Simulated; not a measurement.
# Se4Sb4Br4, a composed functional: a self-consistent calculation at fixed positions

Program: an electronic-structure code (development build), plane waves with its own PAW datasets. The cell is a known structure type with other elements put in, at an estimated volume. It was generated, and needn't be a real material.

## Input

Lengths are in Å, energies in eV and positions fractional. Keys for the starting density, mixing and convergence are left out.

```yaml
crystal:
  lattice:
    - [8.362284, 0.0, 0.0]
    - [0.0, 9.942481, 0.0]
    - [0.0, 0.0, 4.024104]
  atoms:
    - { symbol: Se, position: [0.8404, 0.0498, 0.25] }
    - { symbol: Se, position: [0.1596, 0.9502, 0.75] }
    - { symbol: Se, position: [0.3404, 0.4502, 0.25] }
    - { symbol: Se, position: [0.6596, 0.5498, 0.75] }
    - { symbol: Sb, position: [0.1189, 0.1243, 0.25] }
    - { symbol: Sb, position: [0.8811, 0.8757, 0.75] }
    - { symbol: Sb, position: [0.6189, 0.3757, 0.25] }
    - { symbol: Sb, position: [0.3811, 0.6243, 0.75] }
    - { symbol: Br, position: [0.508, 0.8276, 0.25] }
    - { symbol: Br, position: [0.492, 0.1724, 0.75] }
    - { symbol: Br, position: [0.008, 0.6724, 0.25] }
    - { symbol: Br, position: [0.992, 0.3276, 0.75] }
kpoints:
  mp_grid: { grid: [2, 2, 5], shift: [0.5, 0.0, 0.0] }
magnetization:
  spin_polarized: false
scf:
  occupations: { method: fermi_dirac }
  lower_state_search: "off"
hamiltonian:
  pseudopotentials: { kind: paw }
  xc: { exchange: pbe, correlation: pbe }
basis:
  ecutwfc: 420
```

## Result

- Free energy: -58950.8330 eV per cell, -4912.5694 eV per atom (its zero depends on the PAW datasets)
- Energy extrapolated to zero smearing: -58950.8326 eV per cell
- Valence electrons: 152
- k-points at the start of the run: 6
- Spin: not polarised

Electrons near each atom are the smooth valence density's integral over a sphere (radii in Å: Se 1.40, Sb 1.40, Br 1.40). The spheres may overlap, only waves up to 11 Å⁻¹ are summed, and the values aren't ionic charges.

| Atom | Electrons |
|---|---|
| Se 1 | 15.14 |
| Se 2 | 15.14 |
| Se 3 | 15.14 |
| Se 4 | 15.14 |
| Sb 5 | 13.03 |
| Sb 6 | 13.03 |
| Sb 7 | 13.03 |
| Sb 8 | 13.03 |
| Br 9 | 6.02 |
| Br 10 | 6.02 |
| Br 11 | 6.02 |
| Br 12 | 6.02 |

Long-wave Fourier components of the smooth valence density, as its integral over the cell times exp(-iG·r), in electrons:

| h k l | d, Å | Re | Im |
|---|---|---|---|
| 1 1 0 | 6.400 | 45.6 | 0.00 |
| 1 -1 0 | 6.400 | 45.6 | 0.00 |
| 0 2 0 | 4.971 | 33.0 | 0.00 |
| 1 2 0 | 4.273 | -5.13 | 0.00 |
| 1 -2 0 | 4.273 | 5.13 | 0.00 |
| 2 0 0 | 4.181 | -0.54 | 0.00 |
| 2 1 0 | 3.854 | -14.0 | 0.00 |
| 2 -1 0 | 3.854 | 14.0 | 0.00 |
| 0 1 1 | 3.730 | -29.9 | 0.00 |
| 0 1 -1 | 3.730 | 29.9 | 0.00 |
| 1 1 1 | 3.407 | 19.2 | 0.00 |
| 1 1 -1 | 3.407 | -19.2 | 0.00 |
| 1 -1 1 | 3.407 | 19.2 | 0.00 |
| 1 -1 -1 | 3.407 | -19.2 | 0.00 |

This state isn't known to be the ground state.
